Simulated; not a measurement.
# Gd3S3I3Pr, r2SCAN: a self-consistent calculation at fixed positions

Program: an electronic-structure code (development build), plane waves with its own PAW datasets. The cell is a crystal's, with a point defect. It was generated, and needn't be a real material.

## Input

Lengths are in Å, energies in eV and positions fractional. Keys for the starting density, mixing and convergence are left out.

```yaml
crystal:
  lattice:
    - [5.109209, 9.235514, 0.177942]
    - [-5.641943, 9.543088, 0.087675]
    - [0.035134, 0.059688, 4.113346]
  atoms:
    - { symbol: Gd, position: [0.814364, 0.349012, 0.500273] }
    - { symbol: Gd, position: [0.368232, 0.825139, 0.520713] }
    - { symbol: Gd, position: [0.838699, 0.794134, 0.511981] }
    - { symbol: S, position: [0.183511, 0.17963, 0.498323] }
    - { symbol: S, position: [0.197945, 0.633848, 0.526331] }
    - { symbol: S, position: [0.612292, 0.206041, 0.488068] }
    - { symbol: I, position: [0.503783, 0.981137, 0.019276] }
    - { symbol: I, position: [0.985631, 0.489726, 0.001888] }
    - { symbol: I, position: [0.520586, 0.505201, 0.013627] }
    - { symbol: Pr, position: [0.973563, 0.027675, 0.117909] }
kpoints:
  mp_grid: { grid: [2, 2, 5], shift: [0.5, 0.0, 0.5] }
magnetization:
  spin_polarized: false
scf:
  occupations: { method: fermi_dirac }
  lower_state_search: standard
hamiltonian:
  pseudopotentials: { kind: paw }
  xc: r2scan
basis:
  ecutwfc: 500
```

## Result

- Free energy: -60268.9291 eV per cell, -6026.8929 eV per atom (its zero depends on the PAW datasets)
- Energy extrapolated to zero smearing: -60268.5652 eV per cell
- Valence electrons: 136
- k-points at the start of the run: 10
- Spin: not polarised

Electrons near each atom are the smooth valence density's integral over a sphere (radii in Å: Gd 1.40, S 1.32, I 1.40, Pr 1.40). The spheres may overlap, only waves up to 11 Å⁻¹ are summed, and the values aren't ionic charges.

| Atom | Electrons |
|---|---|
| Gd 1 | 15.70 |
| Gd 2 | 15.67 |
| Gd 3 | 15.67 |
| S 4 | 4.97 |
| S 5 | 4.96 |
| S 6 | 4.95 |
| I 7 | 15.03 |
| I 8 | 15.04 |
| I 9 | 15.04 |
| Pr 10 | 10.30 |

Long-wave Fourier components of the smooth valence density, as its integral over the cell times exp(-iG·r), in electrons:

| h k l | d, Å | Re | Im |
|---|---|---|---|
| 0 1 0 | 9.556 | -2.13 | 10.2 |
| 1 1 0 | 9.375 | 0.27 | -18.3 |
| 1 0 0 | 9.095 | -0.67 | 15.9 |
| 1 2 0 | 5.541 | -22.6 | -6.49 |
| 1 -1 0 | 5.368 | -23.2 | -0.74 |
| 2 1 0 | 5.272 | -21.4 | 6.55 |
| 0 2 0 | 4.778 | 16.9 | 22.3 |
| 2 2 0 | 4.687 | 23.4 | -21.1 |
| 2 0 0 | 4.548 | 25.0 | 26.4 |
| 0 0 1 | 4.112 | -7.14 | -5.03 |
| 1 1 1 | 3.807 | -10.1 | 0.07 |
| 1 0 1 | 3.789 | -7.66 | -7.27 |
| 0 1 -1 | 3.779 | -5.34 | -3.86 |
| 0 1 1 | 3.775 | -12.8 | -13.0 |

This state isn't known to be the ground state.
